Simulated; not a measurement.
# IrTl2, PBE: a self-consistent calculation at fixed positions

Program: an electronic-structure code (development build), plane waves with its own PAW datasets. The cell is a known structure type with other elements put in, then strained and with its atoms displaced. It was generated, and needn't be a real material.

## Input

Lengths are in Å, energies in eV and positions fractional. Keys for the starting density, mixing and convergence are left out.

```yaml
crystal:
  lattice:
    - [-0.02792, 3.107165, 3.202003]
    - [3.102064, 0.036138, 3.137946]
    - [3.090736, 3.031779, 0.047466]
  atoms:
    - { symbol: Ir, position: [0.007928, 0.972896, 0.033574] }
    - { symbol: Tl, position: [0.258746, 0.235942, 0.239679] }
    - { symbol: Tl, position: [0.770462, 0.759125, 0.698684] }
kpoints:
  mp_grid: { grid: [5, 5, 5], shift: [0.0, 0.5, 0.0] }
magnetization:
  spin_polarized: false
scf:
  occupations: { method: cold, width: 0.1721 }
  lower_state_search: "off"
hamiltonian:
  pseudopotentials: { kind: paw }
  xc: pbe
basis:
  ecutwfc: 420
```

## Result

- Free energy: -34820.8827 eV per cell, -11606.9609 eV per atom (its zero depends on the PAW datasets)
- Energy extrapolated to zero smearing: -34820.8819 eV per cell
- Valence electrons: 43
- k-points at the start of the run: 63
- Spin: not polarised

Electrons near each atom are the smooth valence density's integral over a sphere (radii in Å: Ir 1.40, Tl 1.40). The spheres may overlap, only waves up to 11 Å⁻¹ are summed, and the values aren't ionic charges.

| Atom | Electrons |
|---|---|
| Ir 1 | 16.36 |
| Tl 2 | 11.59 |
| Tl 3 | 11.68 |

Long-wave Fourier components of the smooth valence density, as its integral over the cell times exp(-iG·r), in electrons:

| h k l | d, Å | Re | Im |
|---|---|---|---|
| 1 0 0 | 3.646 | 12.4 | -0.64 |
| 1 1 1 | 3.603 | 12.0 | -1.04 |
| 0 1 0 | 3.547 | 12.6 | 1.99 |
| 0 0 1 | 3.529 | 9.25 | -2.86 |
| 1 1 0 | 3.145 | -3.94 | 2.37 |
| 0 1 1 | 3.110 | -3.62 | -3.41 |
| 1 0 1 | 3.050 | -4.06 | -4.07 |
| 2 1 1 | 2.230 | 16.0 | -0.72 |
| 1 0 -1 | 2.217 | 15.3 | -1.44 |
| 1 2 1 | 2.206 | 15.7 | 1.73 |
| 1 -1 0 | 2.191 | 15.4 | -2.41 |
| 1 1 2 | 2.164 | 14.5 | 0.71 |
| 0 1 -1 | 2.151 | 14.3 | 0.90 |
| 2 1 0 | 1.913 | 4.19 | 0.57 |

This state isn't known to be the ground state.
